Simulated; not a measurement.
# ReAg2Cl6, r2SCANh: a self-consistent calculation at fixed positions

Program: an electronic-structure code (development build), plane waves with its own PAW datasets. The cell is strained, with displaced atoms. It was generated, and needn't be a real material.

## Input

Lengths are in Å, energies in eV and positions fractional. Keys for the starting density, mixing and convergence are left out.

```yaml
crystal:
  lattice:
    - [6.448043, -0.025531, 0.009545]
    - [-3.246132, 5.574304, -0.03431]
    - [-3.223294, 1.837674, 5.458729]
  atoms:
    - { symbol: Re, position: [0.4818, 0.486379, 0.493733] }
    - { symbol: Ag, position: [0.771591, 0.251955, 0.298422] }
    - { symbol: Ag, position: [0.224858, 0.765026, 0.677708] }
    - { symbol: Cl, position: [0.364423, 0.279903, 0.279088] }
    - { symbol: Cl, position: [0.717625, 0.837218, 0.252324] }
    - { symbol: Cl, position: [0.139598, 0.621353, 0.25355] }
    - { symbol: Cl, position: [0.612849, 0.729227, 0.742049] }
    - { symbol: Cl, position: [0.278432, 0.14485, 0.74112] }
    - { symbol: Cl, position: [0.860064, 0.366424, 0.746478] }
kpoints:
  mp_grid: { grid: [2, 2, 2], shift: [0, 0, 0] }
magnetization:
  spin_polarized: false
scf:
  occupations: { method: cold, width: 0.083 }
hamiltonian:
  pseudopotentials: { kind: paw }
  xc: r2scanh
basis:
  ecutwfc: 500
```

## Result

The hybrid ran on the mesh above. Its free energy and density were then corrected to a 4×4×4 mesh, by adding the change that an r2SCAN run showed between the two meshes.

- Free energy: -32591.7131 eV per cell, -3621.3015 eV per atom (its zero depends on the PAW datasets)
- Valence electrons: 95
- k-points at the start of the run: 8
- Spin: not polarised

Electrons near each atom are the smooth valence density's integral over a sphere (radii in Å: Re 1.40, Ag 1.40, Cl 1.28). The spheres may overlap, only waves up to 11 Å⁻¹ are summed, and the values aren't ionic charges.

| Atom | Electrons |
|---|---|
| Re 1 | 14.16 |
| Ag 2 | 17.93 |
| Ag 3 | 18.01 |
| Cl 4 | 6.57 |
| Cl 5 | 6.30 |
| Cl 6 | 6.35 |
| Cl 7 | 6.31 |
| Cl 8 | 6.38 |
| Cl 9 | 6.27 |

Long-wave Fourier components of the smooth valence density, as its integral over the cell times exp(-iG·r), in electrons:

| h k l | d, Å | Re | Im |
|---|---|---|---|
| 0 0 1 | 5.473 | -26.3 | -1.22 |
| 1 -1 -1 | 5.285 | -9.16 | 1.54 |
| 0 1 0 | 5.284 | -13.8 | -0.92 |
| 1 0 0 | 5.261 | -9.91 | -1.81 |
| 1 -1 0 | 4.642 | -14.4 | -0.69 |
| 1 0 -1 | 4.609 | -13.6 | 4.04 |
| 0 1 1 | 4.582 | -12.4 | 2.64 |
| 0 1 -1 | 3.319 | 29.1 | -2.91 |
| 1 -1 -2 | 3.298 | 27.2 | -4.00 |
| 1 0 1 | 3.298 | 28.8 | 3.64 |
| 1 -2 -1 | 3.225 | 23.8 | -0.88 |
| 2 -1 -1 | 3.224 | 27.0 | 1.85 |
| 1 1 0 | 3.203 | 24.3 | -0.02 |
| 1 -1 1 | 2.842 | 5.96 | 1.00 |

This state isn't known to be the ground state.
